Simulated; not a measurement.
# Sn3Nd3Tm3, a composed functional +U: a self-consistent calculation at fixed positions

Program: an electronic-structure code (development build), plane waves with its own PAW datasets. The cell is a known structure type with other elements put in, at an estimated volume. It was generated, and needn't be a real material.

## Input

Lengths are in Å, energies in eV and positions fractional. Keys for the starting density, mixing and convergence are left out.

```yaml
crystal:
  lattice:
    - [3.977517, 6.889257, 0.0]
    - [-3.977517, 6.889257, 0.0]
    - [0.0, 0.0, 4.746802]
  atoms:
    - { symbol: Sn, position: [0.3333, 0.3334, 0.0] }
    - { symbol: Sn, position: [0.6667, 0.6666, 0.0] }
    - { symbol: Nd, position: [0.2328, 0.7672, 0.0] }
    - { symbol: Nd, position: [0.7672, 0.0, 0.0] }
    - { symbol: Nd, position: [0.0, 0.2328, 0.0] }
    - { symbol: Sn, position: [0.0, 0.0, 0.5] }
    - { symbol: Tm, position: [0.5817, 0.4183, 0.5] }
    - { symbol: Tm, position: [0.4183, 0.0, 0.5] }
    - { symbol: Tm, position: [0.0, 0.5817, 0.5] }
kpoints:
  mp_grid: { grid: [3, 3, 4], shift: [0.0, 0.0, 0.5] }
magnetization:
  spin_polarized: false
scf:
  occupations: { method: methfessel_paxton, width: 0.1654 }
hamiltonian:
  pseudopotentials: { kind: paw }
  xc: { exchange: slater, correlation: lda }
  hubbard:
    projectors: all-electron-ortho-atomic
    sites:
      - { species: Nd, l: f, u_eff: 6.53 }
      - { species: Tm, l: f, u_eff: 3.57 }
basis:
  ecutwfc: 420
```

## Result

- Free energy: -77103.2839 eV per cell, -8567.0315 eV per atom (its zero depends on the PAW datasets)
- Energy extrapolated to zero smearing: -77103.2620 eV per cell
- Valence electrons: 153
- k-points at the start of the run: 18 (the crystal's symmetry wasn't imposed)
- Spin: not polarised

Electrons near each atom are the smooth valence density's integral over a sphere (radii in Å: Sn 1.40, Nd 1.40, Tm 1.40). The spheres may overlap, only waves up to 11 Å⁻¹ are summed, and the values aren't ionic charges.

| Atom | Electrons |
|---|---|
| Sn 1 | 12.41 |
| Sn 2 | 12.41 |
| Nd 3 | 11.81 |
| Nd 4 | 11.81 |
| Nd 5 | 11.81 |
| Sn 6 | 12.66 |
| Tm 7 | 20.85 |
| Tm 8 | 20.85 |
| Tm 9 | 20.85 |

Eigenvalues of the Hubbard occupation matrices (for one spin):

- Nd 3 4f: 0.00 0.00 0.00 0.00 0.01 0.87 0.96
- Nd 4 4f: 0.00 0.00 0.00 0.00 0.01 0.88 0.96
- Nd 5 4f: 0.00 0.00 0.00 0.00 0.01 0.87 0.96
- Tm 7 4f: 0.48 0.99 0.99 0.99 0.99 1.00 1.00
- Tm 8 4f: 0.48 0.99 0.99 0.99 0.99 1.00 1.00
- Tm 9 4f: 0.48 0.99 0.99 0.99 0.99 1.00 1.00

Long-wave Fourier components of the smooth valence density, as its integral over the cell times exp(-iG·r), in electrons:

| h k l | d, Å | Re | Im |
|---|---|---|---|
| 0 1 0 | 6.889 | -1.19 | 0.00 |
| 1 0 0 | 6.889 | -1.18 | 0.01 |
| 1 1 0 | 6.889 | -1.18 | 0.00 |
| 0 0 1 | 4.747 | -16.4 | 0.01 |
| 1 -1 0 | 3.978 | 1.62 | -17.7 |
| 1 2 0 | 3.978 | 1.63 | -17.7 |
| 2 1 0 | 3.978 | 1.63 | 17.7 |
| 0 1 1 | 3.909 | 3.93 | 0.01 |
| 0 1 -1 | 3.909 | 3.93 | -0.02 |
| 1 0 1 | 3.909 | 3.95 | 0.00 |
| 1 0 -1 | 3.909 | 3.93 | 0.00 |
| 1 1 1 | 3.909 | 3.95 | 0.00 |
| 1 1 -1 | 3.909 | 3.94 | 0.01 |
| 0 2 0 | 3.445 | 27.4 | 0.00 |

This state isn't known to be the ground state.
